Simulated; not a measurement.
# Nb6C5, PBE: a self-consistent calculation at fixed positions

Program: an electronic-structure code (development build), plane waves with its own PAW datasets. The cell is disordered. It was generated, and needn't be a real material.

## Input

Lengths are in Å, energies in eV and positions fractional. Keys for the starting density, mixing and convergence are left out.

```yaml
crystal:
  lattice:
    - [5.506679, -0.606292, -0.53541]
    - [0.209946, 5.322577, 0.681728]
    - [-0.155871, -0.677556, 4.556778]
  atoms:
    - { symbol: Nb, position: [0.507044, 0.955025, 0.474313] }
    - { symbol: Nb, position: [0.493785, 0.452939, 0.558426] }
    - { symbol: Nb, position: [0.303312, 0.235325, 0.04638] }
    - { symbol: Nb, position: [0.76648, 0.189781, 0.943882] }
    - { symbol: C, position: [0.658713, 0.667529, 0.222263] }
    - { symbol: C, position: [0.999217, 0.907654, 0.498885] }
    - { symbol: C, position: [0.197823, 0.158212, 0.578741] }
    - { symbol: C, position: [0.871244, 0.17792, 0.454896] }
    - { symbol: Nb, position: [0.324394, 0.744423, 0.951252] }
    - { symbol: Nb, position: [0.021652, 0.53707, 0.308406] }
    - { symbol: C, position: [0.046794, 0.427627, 0.76049] }
kpoints:
  mp_grid: { grid: [3, 4, 4], shift: [0.5, 0.5, 0.0] }
magnetization:
  spin_polarized: false
scf:
  occupations: { method: fermi_dirac }
  lower_state_search: "off"
hamiltonian:
  pseudopotentials: { kind: paw }
  xc: pbe
basis:
  ecutwfc: 420
```

## Result

- Free energy: -28557.0503 eV per cell, -2596.0955 eV per atom (its zero depends on the PAW datasets)
- Energy extrapolated to zero smearing: -28556.9308 eV per cell
- Valence electrons: 98
- k-points at the start of the run: 24
- Spin: not polarised

Electrons near each atom are the smooth valence density's integral over a sphere (radii in Å: Nb 1.40, C 1.06). The spheres may overlap, only waves up to 11 Å⁻¹ are summed, and the values aren't ionic charges.

| Atom | Electrons |
|---|---|
| Nb 1 | 11.93 |
| Nb 2 | 11.90 |
| Nb 3 | 12.02 |
| Nb 4 | 11.69 |
| C 5 | 3.78 |
| C 6 | 3.76 |
| C 7 | 4.00 |
| C 8 | 3.94 |
| Nb 9 | 11.83 |
| Nb 10 | 11.92 |
| C 11 | 3.87 |

Long-wave Fourier components of the smooth valence density, as its integral over the cell times exp(-iG·r), in electrons:

| h k l | d, Å | Re | Im |
|---|---|---|---|
| 1 0 0 | 5.511 | -9.65 | -9.10 |
| 0 1 0 | 5.350 | -4.32 | -9.82 |
| 0 0 1 | 4.578 | -2.54 | -3.07 |
| 1 -1 0 | 4.012 | -11.2 | 6.96 |
| 1 0 -1 | 3.739 | 1.04 | -0.44 |
| 1 1 0 | 3.686 | -1.45 | 0.27 |
| 0 1 -1 | 3.533 | -4.18 | -7.84 |
| 0 1 1 | 3.426 | 5.13 | -1.32 |
| 1 0 1 | 3.338 | 3.04 | -10.2 |
| 1 -1 -1 | 3.111 | -2.50 | 1.69 |
| 1 1 -1 | 3.019 | 4.57 | -13.2 |
| 1 -1 1 | 2.931 | -8.31 | 4.17 |
| 2 0 0 | 2.755 | 5.03 | 6.35 |
| 1 1 1 | 2.743 | 5.52 | 11.1 |

This state isn't known to be the ground state.
